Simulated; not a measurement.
# OH, a composed functional: a self-consistent calculation at fixed positions

Program: an electronic-structure code (development build), plane waves with its own PAW datasets. The system is an isolated atom, molecule or cluster in a periodic box.

## Input

Lengths are in Å, energies in eV and positions fractional. Keys for the starting density, mixing and convergence are left out.

```yaml
crystal:
  lattice:
    - [9.863795, 0.0, 0.0]
    - [0.0, 10.557856, 0.0]
    - [0.0, 0.0, 9.584183]
  atoms:
    - { symbol: O, position: [0.470524571, 0.536540847, 0.507944227], spin: 1.0 }
    - { symbol: H, position: [0.529475429, 0.463459153, 0.492055773] }
kpoints:
  mp_grid: { grid: [1, 1, 1], shift: [0, 0, 0] }
magnetization:
  spin_polarized: true
scf:
  occupations: { method: fermi_dirac }
hamiltonian:
  pseudopotentials: { kind: paw }
  xc:
    exchange: pbe
    correlation: pbe
    exx: { coeff: 0.478, omega: 0.24 }
basis:
  ecutwfc: 420
```

## Result

- Free energy: -580.1654 eV per cell, -290.0827 eV per atom (its zero depends on the PAW datasets)
- Energy extrapolated to zero smearing: -580.1654 eV per cell
- Valence electrons: 7
- k-points at the start of the run: 1
- Spin: collinear
- Total spin moment of the cell: about 1.0 μB

Electrons near each atom are the smooth valence density's integral over a sphere (radii in Å: O 0.95, H 0.66). The spheres may overlap, only waves up to 11 Å⁻¹ are summed, and the values aren't ionic charges. The spin moments are the program's own, from other spheres that don't overlap.

| Atom | Electrons | Spin moment, μB |
|---|---|---|
| O 1 | 5.52 | 0.33 |
| H 2 | 1.03 | -0.01 |

Long-wave Fourier components of the smooth valence density, as its integral over the cell times exp(-iG·r), in electrons:

| h k l | d, Å | Re | Im |
|---|---|---|---|
| 0 1 0 | 10.558 | -6.60 | 1.26 |
| 1 0 0 | 9.864 | -6.62 | -1.01 |
| 0 0 1 | 9.584 | -6.75 | 0.28 |
| 1 1 0 | 7.208 | 6.49 | -0.23 |
| 1 -1 0 | 7.208 | 6.00 | 2.15 |
| 0 1 1 | 7.096 | 6.29 | -1.47 |
| 0 1 -1 | 7.096 | 6.46 | -0.96 |
| 1 0 1 | 6.874 | 6.45 | 0.72 |
| 1 0 -1 | 6.874 | 6.34 | 1.24 |
| 1 1 1 | 5.761 | -6.25 | 0.48 |
| 1 1 -1 | 5.761 | -6.29 | -0.03 |
| 1 -1 1 | 5.761 | -5.93 | -1.84 |
| 1 -1 -1 | 5.761 | -5.67 | -2.31 |
| 0 2 0 | 5.279 | 5.54 | -2.22 |

This state isn't known to be the ground state.
